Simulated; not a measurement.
# Se2Cu3Cl2S6, PBEsol: a self-consistent calculation at fixed positions

Program: an electronic-structure code (development build), plane waves with its own PAW datasets. The cell is a slab in vacuum. It was generated, and needn't be a real material.

## Input

Lengths are in Å, energies in eV and positions fractional. Keys for the starting density, mixing and convergence are left out.

```yaml
crystal:
  lattice:
    - [6.054608, 0.0, 0.0]
    - [2.376465, 8.115666, 0.0]
    - [0.0, 0.0, 17.410019]
  atoms:
    - { symbol: Se, position: [0.861715, 0.74296, 0.019362] }
    - { symbol: Se, position: [0.266328, 0.322111, 0.121283] }
    - { symbol: Cu, position: [0.05741, 0.024717, 0.073399] }
    - { symbol: Cu, position: [0.62183, 0.91412, 0.203671] }
    - { symbol: Cu, position: [0.802025, 0.303239, 0.250678] }
    - { symbol: Cl, position: [0.430909, 0.705689, 0.165266] }
    - { symbol: Cl, position: [0.973385, 0.511481, 0.296265] }
    - { symbol: S, position: [0.378448, 0.993876, 0.300901] }
    - { symbol: S, position: [0.294329, 0.164999, 0.033221] }
    - { symbol: S, position: [0.024162, 0.216373, 0.152475] }
    - { symbol: S, position: [0.839081, 0.890477, 0.099666] }
    - { symbol: S, position: [0.52862, 0.217487, 0.180729] }
    - { symbol: S, position: [0.89552, 0.993321, 0.275826] }
kpoints:
  mp_grid: { grid: [3, 3, 1], shift: [0.0, 0.5, 0.0] }
magnetization:
  spin_polarized: false
scf:
  occupations: { method: fermi_dirac }
  lower_state_search: "off"
hamiltonian:
  pseudopotentials: { kind: paw }
  xc: pbesol
basis:
  ecutwfc: 420
```

## Result

- Free energy: -38037.7016 eV per cell, -2925.9770 eV per atom (its zero depends on the PAW datasets)
- Energy extrapolated to zero smearing: -38037.5006 eV per cell
- Valence electrons: 139
- k-points at the start of the run: 5
- Spin: not polarised

Electrons near each atom are the smooth valence density's integral over a sphere (radii in Å: Se 1.40, Cu 1.40, Cl 1.28, S 1.32). The spheres may overlap, only waves up to 11 Å⁻¹ are summed, and the values aren't ionic charges.

| Atom | Electrons |
|---|---|
| Se 1 | 15.39 |
| Se 2 | 16.21 |
| Cu 3 | 19.07 |
| Cu 4 | 18.75 |
| Cu 5 | 18.46 |
| Cl 6 | 6.08 |
| Cl 7 | 6.08 |
| S 8 | 4.92 |
| S 9 | 5.61 |
| S 10 | 5.83 |
| S 11 | 6.09 |
| S 12 | 5.80 |
| S 13 | 4.99 |

Long-wave Fourier components of the smooth valence density, as its integral over the cell times exp(-iG·r), in electrons:

| h k l | d, Å | Re | Im |
|---|---|---|---|
| 0 0 1 | 17.410 | 64.0 | -96.6 |
| 0 0 2 | 8.705 | -23.9 | -56.7 |
| 0 1 0 | 8.116 | 31.7 | -13.6 |
| 0 1 1 | 7.356 | 2.11 | -18.1 |
| 0 1 -1 | 7.356 | 38.7 | 20.8 |
| 0 1 2 | 5.936 | -6.07 | -0.62 |
| 0 1 -2 | 5.936 | 11.1 | 38.2 |
| 1 0 0 | 5.811 | 19.0 | 16.8 |
| 0 0 3 | 5.803 | -7.94 | -1.02 |
| 1 1 0 | 5.515 | -17.6 | -1.33 |
| 1 0 1 | 5.512 | 33.3 | -6.78 |
| 1 0 -1 | 5.512 | -0.59 | -0.60 |
| 1 1 1 | 5.257 | -17.7 | 15.6 |
| 1 1 -1 | 5.257 | -5.15 | -0.70 |

This state isn't known to be the ground state.
